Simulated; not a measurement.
# Mn2Ge2Sm, a composed functional: a self-consistent calculation at fixed positions

Program: an electronic-structure code (development build), plane waves with its own PAW datasets. The cell is a known structure type with other elements put in, at an estimated volume. It was generated, and needn't be a real material.

## Input

Lengths are in Å, energies in eV and positions fractional. Keys for the starting density, mixing and convergence are left out.

```yaml
crystal:
  lattice:
    - [0.0, 4.11822, 0.0]
    - [4.11822, 0.0, 0.0]
    - [2.05911, 2.05911, -5.175223]
  atoms:
    - { symbol: Mn, position: [0.75, 0.25, 0.5], spin: 4.5 }
    - { symbol: Mn, position: [0.25, 0.75, 0.5], spin: 4.5 }
    - { symbol: Ge, position: [0.375, 0.375, 0.25], spin: 0.0 }
    - { symbol: Ge, position: [0.625, 0.625, 0.75], spin: 0.0 }
    - { symbol: Sm, position: [0.0, 0.0, 0.0], spin: 5.0 }
kpoints:
  mp_grid: { grid: [3, 3, 2], shift: [0, 0, 0] }
magnetization:
  spin_polarized: true
scf:
  occupations: { method: fermi_dirac }
hamiltonian:
  pseudopotentials: { kind: paw }
  xc: { exchange: pbe, correlation: pbe, exx: { coeff: 0.081 } }
basis:
  ecutwfc: 420
```

## Result

The hybrid ran on the mesh above. Its free energy and density were then corrected to a 5×5×4 mesh, by adding the change that a PBE run showed between the two meshes.

- Free energy: -24634.0538 eV per cell, -4926.8108 eV per atom (its zero depends on the PAW datasets)
- Valence electrons: 74
- Spin: collinear
- Total spin moment of the cell: about 5.5 μB

Electrons near each atom are the smooth valence density's integral over a sphere (radii in Å: Mn 1.40, Ge 1.40, Sm 1.40). The spheres may overlap, only waves up to 11 Å⁻¹ are summed, and the values aren't ionic charges. The spin moments are the program's own, from other spheres that don't overlap.

| Atom | Electrons | Spin moment, μB |
|---|---|---|
| Mn 1 | 14.57 | 3.12 |
| Mn 2 | 14.56 | -3.24 |
| Ge 3 | 13.38 | -0.02 |
| Ge 4 | 13.38 | -0.02 |
| Sm 5 | 13.86 | 5.59 |

Long-wave Fourier components of the smooth valence density, as its integral over the cell times exp(-iG·r), in electrons:

| h k l | d, Å | Re | Im |
|---|---|---|---|
| 0 0 1 | 5.175 | -13.5 | 0.00 |
| 0 1 0 | 3.826 | -4.84 | -0.01 |
| 0 1 1 | 3.826 | -4.85 | 0.01 |
| 1 0 0 | 3.826 | -4.84 | 0.01 |
| 1 0 1 | 3.826 | -4.85 | -0.01 |
| 1 1 1 | 2.912 | 7.13 | 0.00 |
| 1 -1 0 | 2.912 | 7.13 | 0.00 |
| 0 1 2 | 2.645 | 20.4 | -0.01 |
| 0 1 -1 | 2.645 | 20.4 | 0.01 |
| 1 0 2 | 2.645 | 20.4 | 0.01 |
| 1 0 -1 | 2.645 | 20.4 | -0.01 |
| 0 0 2 | 2.588 | 8.36 | 0.00 |
| 1 1 0 | 2.538 | 25.8 | 0.00 |
| 1 1 2 | 2.538 | 25.7 | 0.00 |

This state isn't known to be the ground state. An open f shell has many self-consistent states, and a run often ends in a higher one.
